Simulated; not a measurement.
# K4S3O4H, a composed functional: a self-consistent calculation at fixed positions

Program: an electronic-structure code (development build), plane waves with its own PAW datasets. The cell is a crystal's, with a point defect. It was generated, and needn't be a real material.

## Input

Lengths are in Å, energies in eV and positions fractional. Keys for the starting density, mixing and convergence are left out.

```yaml
crystal:
  lattice:
    - [-8.667879, 0.009593, -0.002238]
    - [0.004562, -4.125807, 0.010213]
    - [-0.000576, 2.046545, 6.582335]
  atoms:
    - { symbol: K, position: [0.00757, 0.022339, 0.001296] }
    - { symbol: K, position: [0.499268, 0.004196, 0.021879] }
    - { symbol: K, position: [0.753455, 0.695006, 0.347002] }
    - { symbol: K, position: [0.220169, 0.688852, 0.340772] }
    - { symbol: S, position: [0.656998, 0.390647, 0.711123] }
    - { symbol: S, position: [0.34487, 0.391902, 0.74441] }
    - { symbol: S, position: [0.998033, 0.27339, 0.595261] }
    - { symbol: O, position: [0.765461, 0.100512, 0.163978] }
    - { symbol: O, position: [0.23402, 0.065071, 0.175926] }
    - { symbol: O, position: [0.999887, 0.573525, 0.166388] }
    - { symbol: O, position: [0.484815, 0.646307, 0.263674] }
    - { symbol: H, position: [0.483372, 0.099606, 0.410869] }
kpoints:
  mp_grid: { grid: [2, 5, 3], shift: [0.0, 0.5, 0.0] }
magnetization:
  spin_polarized: false
scf:
  occupations: { method: fermi_dirac }
  lower_state_search: "off"
hamiltonian:
  pseudopotentials: { kind: paw }
  xc: { exchange: { pbe: 0.51, slater: 0.49 }, correlation: pbe }
basis:
  ecutwfc: 420
```

## Result

- Free energy: -10894.0715 eV per cell, -907.8393 eV per atom (its zero depends on the PAW datasets)
- Energy extrapolated to zero smearing: -10893.7114 eV per cell
- Valence electrons: 79
- k-points at the start of the run: 16
- Spin: not polarised

Electrons near each atom are the smooth valence density's integral over a sphere (radii in Å: K 1.40, S 1.32, O 0.95, H 0.66). The spheres may overlap, only waves up to 11 Å⁻¹ are summed, and the values aren't ionic charges.

| Atom | Electrons |
|---|---|
| K 1 | 8.11 |
| K 2 | 7.96 |
| K 3 | 8.03 |
| K 4 | 8.15 |
| S 5 | 4.81 |
| S 6 | 4.81 |
| S 7 | 4.79 |
| O 8 | 5.31 |
| O 9 | 5.34 |
| O 10 | 5.33 |
| O 11 | 5.32 |
| H 12 | 0.36 |

Long-wave Fourier components of the smooth valence density, as its integral over the cell times exp(-iG·r), in electrons:

| h k l | d, Å | Re | Im |
|---|---|---|---|
| 1 0 0 | 8.668 | 1.39 | -0.83 |
| 0 0 1 | 6.587 | 8.44 | -22.5 |
| 1 0 -1 | 5.246 | 1.43 | 1.58 |
| 1 0 1 | 5.243 | -0.14 | -3.60 |
| 2 0 0 | 4.334 | 2.17 | -1.42 |
| 0 1 0 | 3.943 | 3.54 | 3.52 |
| 0 1 -1 | 3.932 | 0.29 | -1.43 |
| 2 0 -1 | 3.622 | 13.4 | -6.14 |
| 2 0 1 | 3.620 | 11.7 | 8.08 |
| 1 -1 0 | 3.592 | -0.38 | 1.88 |
| 1 1 0 | 3.586 | 1.89 | -2.74 |
| 1 -1 1 | 3.583 | -0.38 | 3.18 |
| 1 1 -1 | 3.578 | 0.99 | -0.83 |
| 0 0 2 | 3.294 | -9.30 | -6.17 |

This state isn't known to be the ground state.
